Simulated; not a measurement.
# Co2TbB2, r2SCAN +U: a self-consistent calculation at fixed positions

Program: an electronic-structure code (development build), plane waves with its own PAW datasets. The cell is a slab in vacuum. It was generated, and needn't be a real material.

## Input

Lengths are in Å, energies in eV and positions fractional. Keys for the starting density, mixing and convergence are left out.

```yaml
crystal:
  lattice:
    - [5.220736, 0.0, 0.0]
    - [-1.264477, -3.495089, 0.0]
    - [0.0, 0.0, 11.775393]
  atoms:
    - { symbol: Co, position: [0.293346, 0.629994, 0.218099], spin: 3.0 }
    - { symbol: Co, position: [0.440446, 0.211454, 0.076887], spin: -3.0 }
    - { symbol: Tb, position: [0.872485, 0.918321, 0.143696], spin: 6.0 }
    - { symbol: B, position: [0.220956, 0.620729, 0.039294] }
    - { symbol: B, position: [0.510008, 0.217956, 0.253413] }
kpoints:
  mp_grid: { grid: [4, 5, 1], shift: [0.0, 0.0, 0.0] }
magnetization:
  spin_polarized: true
scf:
  occupations: { method: fermi_dirac }
hamiltonian:
  pseudopotentials: { kind: paw }
  xc: r2scan
  hubbard:
    projectors: all-electron-ortho-atomic
    sites:
      - { species: Co, l: d, u_eff: 1.0 }
      - { species: Tb, l: f, u_eff: 5.16 }
basis:
  ecutwfc: 500
```

## Result

- Free energy: -20526.8828 eV per cell, -4105.3766 eV per atom (its zero depends on the PAW datasets)
- Energy extrapolated to zero smearing: -20526.8316 eV per cell
- Valence electrons: 59
- k-points at the start of the run: 11
- Spin: collinear
- Total spin moment of the cell: about 6.4 μB

Electrons near each atom are the smooth valence density's integral over a sphere (radii in Å: Co 1.39, Tb 1.40, B 1.15). The spheres may overlap, only waves up to 11 Å⁻¹ are summed, and the values aren't ionic charges. The spin moments are the program's own, from other spheres that don't overlap.

| Atom | Electrons | Spin moment, μB |
|---|---|---|
| Co 1 | 16.66 | 1.65 |
| Co 2 | 16.66 | -1.63 |
| Tb 3 | 16.64 | 6.09 |
| B 4 | 2.49 | 0.03 |
| B 5 | 2.49 | -0.04 |

Long-wave Fourier components of the smooth valence density, as its integral over the cell times exp(-iG·r), in electrons:

| h k l | d, Å | Re | Im |
|---|---|---|---|
| 0 0 1 | 11.775 | 31.9 | -41.7 |
| 0 0 2 | 5.888 | -9.52 | -35.6 |
| 1 0 0 | 4.909 | -9.31 | -11.1 |
| 1 0 1 | 4.531 | -14.5 | 1.15 |
| 1 0 -1 | 4.531 | 2.35 | -7.52 |
| 0 0 3 | 3.925 | -17.5 | -7.63 |
| 1 0 2 | 3.771 | -4.82 | 8.21 |
| 1 0 -2 | 3.771 | -2.88 | 2.62 |
| 0 1 0 | 3.495 | 4.21 | 2.51 |
| 1 -1 0 | 3.457 | 5.08 | 1.12 |
| 0 1 1 | 3.351 | 13.5 | -5.67 |
| 0 1 -1 | 3.351 | -0.41 | -3.45 |
| 1 -1 1 | 3.317 | 12.6 | -8.81 |
| 1 -1 -1 | 3.317 | -0.20 | -3.59 |

This state isn't known to be the ground state. An open f shell has many self-consistent states, and a run often ends in a higher one.
